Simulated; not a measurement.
# Zr8N8Br8Hf, PBE: a self-consistent calculation at fixed positions

Program: an electronic-structure code (development build), plane waves with its own PAW datasets. The cell is a crystal's, with a point defect. It was generated, and needn't be a real material.

## Input

Lengths are in Å, energies in eV and positions fractional. Keys for the starting density, mixing and convergence are left out.

```yaml
crystal:
  lattice:
    - [8.460935, 0.004055, 0.00066]
    - [0.003528, 7.350277, 0.000269]
    - [0.000697, 0.000327, 8.929182]
  atoms:
    - { symbol: Zr, position: [0.003346, 0.248045, 0.096926] }
    - { symbol: Zr, position: [0.99808, 0.743869, 0.097412] }
    - { symbol: Zr, position: [0.504996, 0.250412, 0.101275] }
    - { symbol: Zr, position: [0.495939, 0.75203, 0.096379] }
    - { symbol: Zr, position: [0.250259, 0.999705, 0.905577] }
    - { symbol: Zr, position: [0.251884, 0.498066, 0.904344] }
    - { symbol: Zr, position: [0.752324, 0.989459, 0.90185] }
    - { symbol: Zr, position: [0.744879, 0.491024, 0.904407] }
    - { symbol: "N", position: [0.00595, 0.005888, 0.96325] }
    - { symbol: "N", position: [0.002267, 0.500877, 0.960707] }
    - { symbol: "N", position: [0.492979, 0.001385, 0.969393] }
    - { symbol: "N", position: [0.494029, 0.50422, 0.966225] }
    - { symbol: "N", position: [0.25342, 0.249699, 0.034738] }
    - { symbol: "N", position: [0.255533, 0.752957, 0.037655] }
    - { symbol: "N", position: [0.751599, 0.256573, 0.03367] }
    - { symbol: "N", position: [0.750801, 0.746006, 0.037447] }
    - { symbol: Br, position: [0.999865, 0.001751, 0.352782] }
    - { symbol: Br, position: [0.001784, 0.500579, 0.351405] }
    - { symbol: Br, position: [0.503167, 0.993989, 0.345849] }
    - { symbol: Br, position: [0.497959, 0.505643, 0.350652] }
    - { symbol: Br, position: [0.25, 0.250184, 0.652687] }
    - { symbol: Br, position: [0.250397, 0.748339, 0.657372] }
    - { symbol: Br, position: [0.747572, 0.255165, 0.651863] }
    - { symbol: Br, position: [0.754582, 0.745265, 0.648259] }
    - { symbol: Hf, position: [0.500802, 0.038124, 0.680102] }
kpoints:
  mp_grid: { grid: [2, 3, 2], shift: [0.5, 0.0, 0.0] }
magnetization:
  spin_polarized: false
scf:
  occupations: { method: cold, width: 0.0129 }
  lower_state_search: "off"
hamiltonian:
  pseudopotentials: { kind: paw }
  xc: pbe
basis:
  ecutwfc: 420
```

## Result

- Free energy: -74564.3296 eV per cell, -2982.5732 eV per atom (its zero depends on the PAW datasets)
- Energy extrapolated to zero smearing: -74564.3291 eV per cell
- Valence electrons: 218
- k-points at the start of the run: 6
- Spin: not polarised

Electrons near each atom are the smooth valence density's integral over a sphere (radii in Å: Zr 1.40, N 1.02, Br 1.40, Hf 1.40). The spheres may overlap, only waves up to 11 Å⁻¹ are summed, and the values aren't ionic charges.

| Atom | Electrons |
|---|---|
| Zr 1 | 10.11 |
| Zr 2 | 10.07 |
| Zr 3 | 10.12 |
| Zr 4 | 10.23 |
| Zr 5 | 10.39 |
| Zr 6 | 10.20 |
| Zr 7 | 10.21 |
| Zr 8 | 10.19 |
| N 9 | 4.96 |
| N 10 | 4.94 |
| N 11 | 4.97 |
| N 12 | 4.98 |
| N 13 | 4.96 |
| N 14 | 4.97 |
| N 15 | 4.97 |
| N 16 | 4.95 |
| Br 17 | 6.06 |
| Br 18 | 6.06 |
| Br 19 | 6.11 |
| Br 20 | 6.07 |
| Br 21 | 6.14 |
| Br 22 | 6.09 |
| Br 23 | 6.14 |
| Br 24 | 6.07 |
| Hf 25 | 23.99 |

Long-wave Fourier components of the smooth valence density, as the integral over the cell of the density times exp(-iG·r), in electrons:

| h k l | d, Å | Re | Im |
|---|---|---|---|
| 0 0 1 | 8.929 | 68.8 | 21.8 |
| 1 0 0 | 8.461 | -24.8 | -0.59 |
| 0 1 0 | 7.350 | 22.5 | -5.29 |
| 1 0 1 | 6.142 | 9.07 | -21.6 |
| 1 0 -1 | 6.141 | 9.12 | 19.4 |
| 0 1 1 | 5.675 | -4.13 | 21.9 |
| 0 1 -1 | 5.675 | -14.3 | -17.8 |
| 1 1 0 | 5.551 | -21.6 | 4.40 |
| 1 -1 0 | 5.546 | -21.7 | -5.34 |
| 1 1 1 | 4.715 | 4.14 | -21.7 |
| 1 1 -1 | 4.714 | 13.9 | 15.3 |
| 1 -1 1 | 4.711 | 13.5 | -16.6 |
| 1 -1 -1 | 4.711 | 3.63 | 20.3 |
| 0 0 2 | 4.465 | 28.8 | -15.9 |

This state isn't known to be the ground state.
